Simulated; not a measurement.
# NdCd2, HSE06: a self-consistent calculation at fixed positions

Program: an electronic-structure code (development build), plane waves with its own PAW datasets. The cell is a known structure type with other elements put in, at an estimated volume. It was generated, and needn't be a real material.

## Input

Lengths are in Å, energies in eV and positions fractional. Keys for the starting density, mixing and convergence are left out.

```yaml
crystal:
  lattice:
    - [4.80667861, 0.0, 0.0]
    - [-2.40333931, 4.16270847, 0.0]
    - [0.0, 0.0, 3.56244269]
  atoms:
    - { symbol: Nd, position: [0.0, 0.0, 0.0], spin: 3.0 }
    - { symbol: Cd, position: [0.3333, 0.6667, 0.5], spin: 0.0 }
    - { symbol: Cd, position: [0.6666, 0.3333, 0.5], spin: 0.0 }
kpoints:
  mp_grid: { grid: [3, 3, 3], shift: [0, 0, 0] }
magnetization:
  spin_polarized: true
scf:
  occupations: { method: fermi_dirac }
hamiltonian:
  pseudopotentials: { kind: paw }
  xc: hse06
basis:
  ecutwfc: 420
```

## Result

The hybrid ran on the mesh above. Its free energy and density were then corrected to a 4×4×5 mesh, by adding the change that a PBE run showed between the two meshes.

- Free energy: -23851.1390 eV per cell, -7950.3797 eV per atom (its zero depends on the PAW datasets)
- Valence electrons: 54
- Spin: collinear
- Total spin moment of the cell: about 3.5 μB

Electrons near each atom are the smooth valence density's integral over a sphere (radii in Å: Nd 1.40, Cd 1.40). The spheres may overlap, only waves up to 11 Å⁻¹ are summed, and the values aren't ionic charges. The spin moments are the program's own, from other spheres that don't overlap.

| Atom | Electrons | Spin moment, μB |
|---|---|---|
| Nd 1 | 11.47 | 3.29 |
| Cd 2 | 18.93 | 0.03 |
| Cd 3 | 18.93 | 0.03 |

Long-wave Fourier components of the smooth valence density, as its integral over the cell times exp(-iG·r), in electrons:

| h k l | d, Å | Re | Im |
|---|---|---|---|
| 0 1 0 | 4.163 | -7.05 | 0.00 |
| 1 -1 0 | 4.163 | -7.06 | -0.01 |
| 1 0 0 | 4.163 | -7.06 | -0.01 |
| 0 0 1 | 3.562 | -22.1 | 0.00 |
| 0 1 1 | 2.707 | 18.1 | 0.00 |
| 0 1 -1 | 2.707 | 18.1 | 0.00 |
| 1 0 1 | 2.707 | 18.1 | 0.00 |
| 1 0 -1 | 2.707 | 18.1 | 0.00 |
| 1 -1 1 | 2.707 | 18.1 | 0.00 |
| 1 -1 -1 | 2.707 | 18.1 | 0.00 |
| 1 1 0 | 2.403 | 27.1 | 0.01 |
| 1 -2 0 | 2.403 | 27.1 | 0.01 |
| 2 -1 0 | 2.403 | 27.1 | 0.01 |
| 0 2 0 | 2.081 | -6.12 | 0.00 |

This state isn't known to be the ground state. A hybrid can settle in a wrong state on a partly filled d or f shell, so these values are doubtful.
